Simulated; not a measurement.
# SeEu, PBE: a self-consistent calculation at fixed positions

Program: an electronic-structure code (development build), plane waves with its own PAW datasets. The cell matches entry 1537358 of the Crystallography Open Database, at 1.048 times its volume per atom.

## Input

Lengths are in Å, energies in eV and positions fractional. Keys for the starting density, mixing and convergence are left out.

```yaml
crystal:
  lattice:
    - [0.0, 3.138013, 3.138013]
    - [3.138013, 0.0, 3.138013]
    - [3.138013, 3.138013, 0.0]
  atoms:
    - { symbol: Se, position: [0.5, 0.5, 0.5] }
    - { symbol: Eu, position: [0.0, 0.0, 0.0] }
kpoints:
  mp_grid: { grid: [5, 5, 5], shift: [0.0, 0.0, 0.0] }
magnetization:
  spin_polarized: false
scf:
  occupations: { method: fermi_dirac }
  lower_state_search: "off"
hamiltonian:
  pseudopotentials: { kind: paw }
  xc: pbe
basis:
  ecutwfc: 420
```

## Result

- Free energy: -14232.7062 eV per cell, -7116.3531 eV per atom (its zero depends on the PAW datasets)
- Energy extrapolated to zero smearing: -14232.2537 eV per cell
- Valence electrons: 33
- k-points at the start of the run: 10
- Spin: not polarised

Electrons near each atom are the smooth valence density's integral over a sphere (radii in Å: Se 1.40, Eu 1.40). The spheres may overlap, only waves up to 11 Å⁻¹ are summed, and the values aren't ionic charges.

| Atom | Electrons |
|---|---|
| Se 1 | 15.07 |
| Eu 2 | 14.75 |

Long-wave Fourier components of the smooth valence density, as its integral over the cell times exp(-iG·r), in electrons:

| h k l | d, Å | Re | Im |
|---|---|---|---|
| 0 0 1 | 3.623 | -1.03 | 0.00 |
| 0 1 0 | 3.623 | -1.03 | 0.00 |
| 1 0 0 | 3.623 | -1.03 | 0.00 |
| 1 1 1 | 3.623 | -1.03 | 0.00 |
| 0 1 1 | 3.138 | 21.3 | 0.00 |
| 1 0 1 | 3.138 | 21.3 | 0.00 |
| 1 1 0 | 3.138 | 21.3 | 0.00 |
| 0 1 -1 | 2.219 | 15.5 | 0.00 |
| 1 0 -1 | 2.219 | 15.5 | 0.00 |
| 1 1 2 | 2.219 | 15.5 | 0.00 |
| 1 -1 0 | 2.219 | 15.5 | 0.00 |
| 1 2 1 | 2.219 | 15.5 | 0.00 |
| 2 1 1 | 2.219 | 15.5 | 0.00 |
| 0 1 2 | 1.892 | -1.81 | 0.00 |

This state isn't known to be the ground state.
